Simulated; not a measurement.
# PtCoF6, r2SCAN +U: a self-consistent calculation at fixed positions

Program: an electronic-structure code (development build), plane waves with its own PAW datasets. The cell matches entry 1536613 of the Crystallography Open Database, at 0.969 times its volume per atom.

## Input

Lengths are in Å, energies in eV and positions fractional. Keys for the starting density, mixing and convergence are left out.

```yaml
crystal:
  lattice:
    - [2.47344988, 1.42805123, 4.55444241]
    - [-2.47344988, 1.42805123, 4.55444241]
    - [0.0, -2.85609257, 4.55444241]
  atoms:
    - { symbol: Pt, position: [0.0, 0.0, 0.0] }
    - { symbol: Co, position: [0.5, 0.5, 0.5], spin: -1.0 }
    - { symbol: F, position: [0.236, 0.64, 0.875] }
    - { symbol: F, position: [0.875, 0.236, 0.64] }
    - { symbol: F, position: [0.64, 0.875, 0.236] }
    - { symbol: F, position: [0.764, 0.36, 0.125] }
    - { symbol: F, position: [0.125, 0.764, 0.36] }
    - { symbol: F, position: [0.36, 0.125, 0.764] }
kpoints:
  mp_grid: { grid: [5, 5, 5], shift: [0.5, 0.5, 0.5] }
magnetization:
  spin_polarized: true
scf:
  occupations: { method: fermi_dirac }
  lower_state_search: "off"
hamiltonian:
  pseudopotentials: { kind: paw }
  xc: r2scan
  hubbard:
    projectors: all-electron-ortho-atomic
    sites: [{ species: Co, l: d, u_eff: 6.81 }]
basis:
  ecutwfc: 500
```

## Result

- Free energy: -22522.6839 eV per cell, -2815.3355 eV per atom (its zero depends on the PAW datasets)
- Valence electrons: 77
- Spin: collinear
- Total spin moment of the cell: about -3.0 μB

Electrons near each atom are the smooth valence density's integral over a sphere (radii in Å: Pt 1.40, Co 1.39, F 0.96). The spheres may overlap, only waves up to 11 Å⁻¹ are summed, and the values aren't ionic charges. The spin moments are the program's own, from other spheres that don't overlap.

| Atom | Electrons | Spin moment, μB |
|---|---|---|
| Pt 1 | 18.26 | -0.03 |
| Co 2 | 16.74 | -2.64 |
| F 3 | 6.83 | -0.02 |
| F 4 | 6.83 | -0.02 |
| F 5 | 6.83 | -0.02 |
| F 6 | 6.83 | -0.02 |
| F 7 | 6.83 | -0.02 |
| F 8 | 6.83 | -0.02 |

Eigenvalues of the Hubbard occupation matrices (spin up; spin down):

- Co 2 3d: 0.03 0.07 0.07 0.99 0.99; 0.99 0.99 1.00 1.00 1.00

Long-wave Fourier components of the smooth valence density, as its integral over the cell times exp(-iG·r), in electrons:

| h k l | d, Å | Re | Im |
|---|---|---|---|
| 1 1 1 | 4.554 | -0.32 | 0.00 |
| 0 0 1 | 4.088 | 1.11 | 0.00 |
| 0 1 0 | 4.088 | 1.11 | 0.00 |
| 1 0 0 | 4.088 | 1.11 | 0.00 |
| 1 1 0 | 3.630 | 31.2 | 0.00 |
| 0 1 1 | 3.630 | 31.2 | 0.00 |
| 1 0 1 | 3.630 | 31.2 | 0.00 |
| 1 1 2 | 2.671 | 16.2 | 0.00 |
| 1 2 1 | 2.671 | 16.2 | 0.00 |
| 2 1 1 | 2.671 | 16.2 | 0.00 |
| 0 1 -1 | 2.474 | 6.57 | 0.00 |
| 1 0 -1 | 2.474 | 6.57 | 0.00 |
| 1 -1 0 | 2.474 | 6.57 | 0.00 |
| 1 2 2 | 2.304 | -4.11 | 0.00 |

This state isn't known to be the ground state.
